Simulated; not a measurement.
# CdAs2H6, r2SCAN0: a self-consistent calculation at fixed positions

Program: an electronic-structure code (development build), plane waves with its own PAW datasets. The cell is a known structure type with other elements put in, at an estimated volume. It was generated, and needn't be a real material.

## Input

Lengths are in Å, energies in eV and positions fractional. Keys for the starting density, mixing and convergence are left out.

```yaml
crystal:
  lattice:
    - [4.746647, 0.0, 0.0]
    - [-2.373324, 4.110719, 0.0]
    - [0.0, 0.0, 4.785097]
  atoms:
    - { symbol: Cd, position: [0.0, 0.0, 0.0] }
    - { symbol: As, position: [0.3333, 0.6667, 0.5] }
    - { symbol: As, position: [0.6667, 0.3333, 0.5] }
    - { symbol: H, position: [0.6243, 0.0, 0.2913] }
    - { symbol: H, position: [0.0, 0.6243, 0.2913] }
    - { symbol: H, position: [0.3757, 0.3757, 0.2913] }
    - { symbol: H, position: [0.0, 0.3757, 0.7087] }
    - { symbol: H, position: [0.3757, 0.0, 0.7087] }
    - { symbol: H, position: [0.6243, 0.6243, 0.7087] }
kpoints:
  mp_grid: { grid: [3, 3, 2], shift: [0, 0, 0] }
magnetization:
  spin_polarized: false
scf:
  occupations: { method: fermi_dirac }
hamiltonian:
  pseudopotentials: { kind: paw }
  xc: r2scan0
basis:
  ecutwfc: 500
```

## Result

The hybrid ran on the mesh above. Its free energy and density were then corrected to a 5×5×4 mesh, by adding the change that an r2SCAN run showed between the two meshes.

- Free energy: -18083.2416 eV per cell, -2009.2491 eV per atom (its zero depends on the PAW datasets)
- Valence electrons: 56
- k-points at the start of the run: 8
- Spin: not polarised

Electrons near each atom are the smooth valence density's integral over a sphere (radii in Å: Cd 1.40, As 1.40, H 0.66). The spheres may overlap, only waves up to 11 Å⁻¹ are summed, and the values aren't ionic charges.

| Atom | Electrons |
|---|---|
| Cd 1 | 18.70 |
| As 2 | 14.40 |
| As 3 | 14.40 |
| H 4 | 0.66 |
| H 5 | 0.66 |
| H 6 | 0.65 |
| H 7 | 0.66 |
| H 8 | 0.66 |
| H 9 | 0.65 |

Long-wave Fourier components of the smooth valence density, as its integral over the cell times exp(-iG·r), in electrons:

| h k l | d, Å | Re | Im |
|---|---|---|---|
| 0 0 1 | 4.785 | -9.44 | 0.00 |
| 0 1 0 | 4.111 | 3.43 | 0.00 |
| 1 0 0 | 4.111 | 3.43 | 0.00 |
| 1 -1 0 | 4.111 | 3.42 | 0.00 |
| 0 1 1 | 3.118 | 24.2 | 0.00 |
| 0 1 -1 | 3.118 | 24.2 | 0.00 |
| 1 0 1 | 3.118 | 24.2 | 0.00 |
| 1 0 -1 | 3.118 | 24.2 | 0.00 |
| 1 -1 1 | 3.118 | 24.2 | 0.00 |
| 1 -1 -1 | 3.118 | 24.2 | 0.00 |
| 0 0 2 | 2.393 | 25.3 | 0.00 |
| 1 1 0 | 2.373 | 26.6 | 0.00 |
| 1 -2 0 | 2.373 | 26.6 | 0.00 |
| 2 -1 0 | 2.373 | 26.6 | 0.00 |

This state isn't known to be the ground state.
